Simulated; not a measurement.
# Ag2O2S2La2, PBE: a self-consistent calculation at fixed positions

Program: an electronic-structure code (development build), plane waves with its own PAW datasets. The cell matches entry 2105344 of the Crystallography Open Database, at 0.994 times its volume per atom.

## Input

Lengths are in Å, energies in eV and positions fractional. Keys for the starting density, mixing and convergence are left out.

```yaml
crystal:
  lattice:
    - [4.042406, 0.0, 0.0]
    - [0.0, 4.042406, 0.0]
    - [0.0, 0.0, 9.022051]
  atoms:
    - { symbol: Ag, position: [0.75, 0.25, 0.5] }
    - { symbol: Ag, position: [0.25, 0.75, 0.5] }
    - { symbol: O, position: [0.75, 0.25, 0.0] }
    - { symbol: O, position: [0.25, 0.75, 0.0] }
    - { symbol: S, position: [0.25, 0.25, 0.6929] }
    - { symbol: S, position: [0.75, 0.75, 0.3071] }
    - { symbol: La, position: [0.25, 0.25, 0.1356] }
    - { symbol: La, position: [0.75, 0.75, 0.8644] }
kpoints:
  mp_grid: { grid: [5, 5, 2], shift: [0.5, 0.5, 0.0] }
magnetization:
  spin_polarized: false
scf:
  occupations: { method: fermi_dirac }
  lower_state_search: "off"
hamiltonian:
  pseudopotentials: { kind: paw }
  xc: pbe
basis:
  ecutwfc: 420
```

## Result

- Free energy: -30631.2784 eV per cell, -3828.9098 eV per atom (its zero depends on the PAW datasets)
- Energy extrapolated to zero smearing: -30631.2784 eV per cell
- Valence electrons: 84
- k-points at the start of the run: 12
- Spin: not polarised

Electrons near each atom are the smooth valence density's integral over a sphere (radii in Å: Ag 1.40, O 0.95, S 1.32, La 1.40). The spheres may overlap, only waves up to 11 Å⁻¹ are summed, and the values aren't ionic charges.

| Atom | Electrons |
|---|---|
| Ag 1 | 18.09 |
| Ag 2 | 18.09 |
| O 3 | 5.72 |
| O 4 | 5.72 |
| S 5 | 5.32 |
| S 6 | 5.32 |
| La 7 | 8.28 |
| La 8 | 8.28 |

Long-wave Fourier components of the smooth valence density, as its integral over the cell times exp(-iG·r), in electrons:

| h k l | d, Å | Re | Im |
|---|---|---|---|
| 0 0 1 | 9.022 | -15.5 | 0.00 |
| 0 0 2 | 4.511 | 34.0 | 0.00 |
| 0 1 1 | 3.689 | -1.51 | 0.00 |
| 0 1 -1 | 3.689 | 1.51 | 0.00 |
| 1 0 1 | 3.689 | -1.51 | 0.00 |
| 1 0 -1 | 3.689 | 1.51 | 0.00 |
| 0 1 2 | 3.010 | -11.6 | 0.00 |
| 0 1 -2 | 3.010 | 11.6 | 0.00 |
| 1 0 2 | 3.010 | -11.6 | 0.00 |
| 1 0 -2 | 3.010 | 11.6 | 0.00 |
| 0 0 3 | 3.007 | -18.3 | 0.00 |
| 1 1 0 | 2.858 | 21.0 | 0.00 |
| 1 -1 0 | 2.858 | -21.0 | 0.00 |
| 1 1 1 | 2.725 | -17.9 | 0.00 |

This state isn't known to be the ground state.
